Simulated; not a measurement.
# Os8Lu4, a composed functional: a self-consistent calculation at fixed positions

Program: an electronic-structure code (development build), plane waves with its own PAW datasets. The cell is a known structure type with other elements put in, at an estimated volume. It was generated, and needn't be a real material.

## Input

Lengths are in Å, energies in eV and positions fractional. Keys for the starting density, mixing and convergence are left out.

```yaml
crystal:
  lattice:
    - [5.522196, 0.0, 0.0]
    - [-2.761098, 4.782367, 0.0]
    - [0.0, 0.0, 9.073472]
  atoms:
    - { symbol: Os, position: [0.833, 0.666, 0.25] }
    - { symbol: Os, position: [0.167, 0.833, 0.75] }
    - { symbol: Os, position: [0.334, 0.167, 0.25] }
    - { symbol: Os, position: [0.167, 0.334, 0.75] }
    - { symbol: Os, position: [0.833, 0.167, 0.25] }
    - { symbol: Os, position: [0.666, 0.833, 0.75] }
    - { symbol: Lu, position: [0.3333, 0.6667, 0.056] }
    - { symbol: Lu, position: [0.6666, 0.3333, 0.556] }
    - { symbol: Lu, position: [0.3333, 0.6667, 0.444] }
    - { symbol: Lu, position: [0.6667, 0.3334, 0.944] }
    - { symbol: Os, position: [0.0, 0.0, 0.0] }
    - { symbol: Os, position: [0.0, 0.0, 0.5] }
kpoints:
  mp_grid: { grid: [4, 4, 2], shift: [0.0, 0.0, 0.5] }
magnetization:
  spin_polarized: false
scf:
  occupations: { method: fermi_dirac }
  lower_state_search: "off"
hamiltonian:
  pseudopotentials: { kind: paw }
  xc: { exchange: r2scan, correlation: pbe }
basis:
  ecutwfc: 500
```

## Result

- Free energy: -150131.0198 eV per cell, -12510.9183 eV per atom (its zero depends on the PAW datasets)
- Energy extrapolated to zero smearing: -150130.7755 eV per cell
- Valence electrons: 228
- k-points at the start of the run: 10
- Spin: not polarised

Electrons near each atom are the smooth valence density's integral over a sphere (radii in Å: Os 1.40, Lu 1.40). The spheres may overlap, only waves up to 11 Å⁻¹ are summed, and the values aren't ionic charges.

| Atom | Electrons |
|---|---|
| Os 1 | 14.70 |
| Os 2 | 14.70 |
| Os 3 | 14.70 |
| Os 4 | 14.70 |
| Os 5 | 14.70 |
| Os 6 | 14.70 |
| Lu 7 | 22.79 |
| Lu 8 | 22.79 |
| Lu 9 | 22.79 |
| Lu 10 | 22.79 |
| Os 11 | 14.72 |
| Os 12 | 14.72 |

Long-wave Fourier components of the smooth valence density, as its integral over the cell times exp(-iG·r), in electrons:

| h k l | d, Å | Re | Im |
|---|---|---|---|
| 0 1 0 | 4.782 | -4.30 | 0.01 |
| 1 0 0 | 4.782 | -4.30 | -0.01 |
| 1 -1 0 | 4.782 | -4.32 | -0.01 |
| 0 0 2 | 4.537 | 13.8 | 0.00 |
| 0 1 1 | 4.231 | 3.40 | 0.00 |
| 0 1 -1 | 4.231 | -3.42 | 0.01 |
| 1 0 1 | 4.231 | -3.40 | 0.00 |
| 1 0 -1 | 4.231 | 3.42 | 0.01 |
| 1 -1 1 | 4.231 | 3.40 | 0.01 |
| 1 -1 -1 | 4.231 | -3.40 | -0.01 |
| 0 1 2 | 3.291 | -17.3 | 0.00 |
| 0 1 -2 | 3.291 | -17.3 | 0.01 |
| 1 0 2 | 3.291 | -17.3 | 0.00 |
| 1 0 -2 | 3.291 | -17.3 | -0.01 |

This state isn't known to be the ground state.
